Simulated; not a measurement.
# Li6P2O8, PBE: a self-consistent calculation at fixed positions

Program: an electronic-structure code (development build), plane waves with its own PAW datasets. The cell is strained, with displaced atoms. It was generated, and needn't be a real material.

## Input

Lengths are in Å, energies in eV and positions fractional. Keys for the starting density, mixing and convergence are left out.

```yaml
crystal:
  lattice:
    - [6.256669, 0.016107, -0.001308]
    - [0.013801, 5.378224, -0.017065]
    - [-0.001039, -0.015814, 4.9832]
  atoms:
    - { symbol: Li, position: [0.227577, 0.350606, 0.994861] }
    - { symbol: Li, position: [0.249349, 0.651785, 0.471428] }
    - { symbol: Li, position: [0.76761, 0.364848, 0.987698] }
    - { symbol: Li, position: [0.766639, 0.678079, 0.49466] }
    - { symbol: Li, position: [0.502011, 0.852149, 0.968609] }
    - { symbol: Li, position: [0.984584, 0.134527, 0.49834] }
    - { symbol: P, position: [0.981771, 0.801107, 0.997556] }
    - { symbol: P, position: [0.505608, 0.171635, 0.49072] }
    - { symbol: O, position: [0.157949, 0.676227, 0.884931] }
    - { symbol: O, position: [0.263234, 0.314756, 0.408928] }
    - { symbol: O, position: [0.810149, 0.694949, 0.846248] }
    - { symbol: O, position: [0.713722, 0.269501, 0.43611] }
    - { symbol: O, position: [0.958946, 0.096697, 0.925732] }
    - { symbol: O, position: [0.508593, 0.877034, 0.401845] }
    - { symbol: O, position: [0.503318, 0.174205, 0.803218] }
    - { symbol: O, position: [0.980662, 0.813203, 0.314184] }
kpoints:
  mp_grid: { grid: [3, 4, 4], shift: [0.0, 0.5, 0.0] }
magnetization:
  spin_polarized: false
scf:
  occupations: { method: fermi_dirac }
  lower_state_search: "off"
hamiltonian:
  pseudopotentials: { kind: paw }
  xc: pbe
basis:
  ecutwfc: 420
```

## Result

- Free energy: -7293.5941 eV per cell, -455.8496 eV per atom (its zero depends on the PAW datasets)
- Energy extrapolated to zero smearing: -7293.5941 eV per cell
- Valence electrons: 76
- k-points at the start of the run: 24
- Spin: not polarised

Electrons near each atom are the smooth valence density's integral over a sphere (radii in Å: Li 1.40, P 1.39, O 0.95). The spheres may overlap, only waves up to 11 Å⁻¹ are summed, and the values aren't ionic charges.

| Atom | Electrons |
|---|---|
| Li 1 | 3.20 |
| Li 2 | 3.46 |
| Li 3 | 3.34 |
| Li 4 | 4.15 |
| Li 5 | 2.98 |
| Li 6 | 3.47 |
| P 7 | 10.62 |
| P 8 | 8.99 |
| O 9 | 6.08 |
| O 10 | 5.72 |
| O 11 | 6.08 |
| O 12 | 6.01 |
| O 13 | 5.83 |
| O 14 | 5.80 |
| O 15 | 5.90 |
| O 16 | 5.90 |

Long-wave Fourier components of the smooth valence density, as its integral over the cell times exp(-iG·r), in electrons:

| h k l | d, Å | Re | Im |
|---|---|---|---|
| 1 0 0 | 6.257 | 4.21 | 3.80 |
| 0 1 0 | 5.378 | 6.43 | 1.15 |
| 0 0 1 | 4.983 | -2.37 | 2.63 |
| 1 1 0 | 4.089 | -2.99 | 13.9 |
| 1 -1 0 | 4.068 | -1.62 | -6.09 |
| 1 0 -1 | 3.899 | 12.9 | 0.42 |
| 1 0 1 | 3.897 | 8.21 | -0.60 |
| 0 1 -1 | 3.667 | -1.23 | 7.35 |
| 0 1 1 | 3.644 | 0.03 | 4.97 |
| 1 1 -1 | 3.169 | 4.05 | 1.95 |
| 1 -1 1 | 3.158 | 5.09 | -3.24 |
| 1 1 1 | 3.153 | 0.59 | -0.88 |
| 1 -1 -1 | 3.144 | -2.05 | 0.69 |
| 2 0 0 | 3.128 | 3.21 | 1.20 |

This state isn't known to be the ground state.
